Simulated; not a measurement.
# Se4MnH2, PBE: a self-consistent calculation at fixed positions

Program: an electronic-structure code (development build), plane waves with its own PAW datasets. The cell is a known structure type with other elements put in, then strained and with its atoms displaced. It was generated, and needn't be a real material.

## Input

Lengths are in Å, energies in eV and positions fractional. Keys for the starting density, mixing and convergence are left out.

```yaml
crystal:
  lattice:
    - [0.116949, 5.473396, -0.009749]
    - [5.600435, 0.116949, 0.087119]
    - [2.776117, 2.804412, -5.069463]
  atoms:
    - { symbol: Se, position: [0.395278, 0.364364, 0.759369] }
    - { symbol: Se, position: [0.638524, 0.147139, 0.244771] }
    - { symbol: Se, position: [0.847963, 0.875429, 0.780139] }
    - { symbol: Se, position: [0.133289, 0.615522, 0.233777] }
    - { symbol: Mn, position: [0.260933, 0.749717, 0.483151] }
    - { symbol: H, position: [0.757089, 0.247976, 0.505325] }
    - { symbol: H, position: [0.012185, 0.991729, 0.983245] }
kpoints:
  mp_grid: { grid: [4, 4, 4], shift: [0.5, 0.5, 0.5] }
magnetization:
  spin_polarized: false
scf:
  occupations: { method: fermi_dirac }
  lower_state_search: "off"
hamiltonian:
  pseudopotentials: { kind: paw }
  xc: pbe
basis:
  ecutwfc: 420
```

## Result

- Free energy: -25802.6618 eV per cell, -3686.0945 eV per atom (its zero depends on the PAW datasets)
- Energy extrapolated to zero smearing: -25802.5686 eV per cell
- Valence electrons: 81
- k-points at the start of the run: 32
- Spin: not polarised

Electrons near each atom are the smooth valence density's integral over a sphere (radii in Å: Se 1.40, Mn 1.40, H 0.66). The spheres may overlap, only waves up to 11 Å⁻¹ are summed, and the values aren't ionic charges.

| Atom | Electrons |
|---|---|
| Se 1 | 14.70 |
| Se 2 | 14.69 |
| Se 3 | 14.68 |
| Se 4 | 14.72 |
| Mn 5 | 14.26 |
| H 6 | 0.45 |
| H 7 | 0.44 |

Long-wave Fourier components of the smooth valence density, as its integral over the cell times exp(-iG·r), in electrons:

| h k l | d, Å | Re | Im |
|---|---|---|---|
| 0 0 1 | 5.106 | -7.65 | -1.42 |
| 0 1 0 | 4.974 | -0.51 | 9.57 |
| 0 1 1 | 4.842 | 1.61 | -7.54 |
| 1 0 1 | 4.831 | -0.52 | 9.57 |
| 1 0 0 | 4.812 | -2.60 | -8.89 |
| 1 1 1 | 3.997 | -12.0 | 0.39 |
| 1 -1 0 | 3.831 | -11.9 | 1.22 |
| 1 1 0 | 3.177 | 13.1 | 43.6 |
| 1 1 2 | 3.118 | 7.87 | -41.9 |
| 1 -1 1 | 3.102 | 13.8 | 44.0 |
| 1 -1 -1 | 3.028 | 11.6 | -44.4 |
| 0 1 -1 | 2.950 | 0.70 | -10.1 |
| 1 0 2 | 2.896 | 1.03 | -11.0 |
| 1 0 -1 | 2.884 | 5.17 | 12.5 |

This state isn't known to be the ground state.
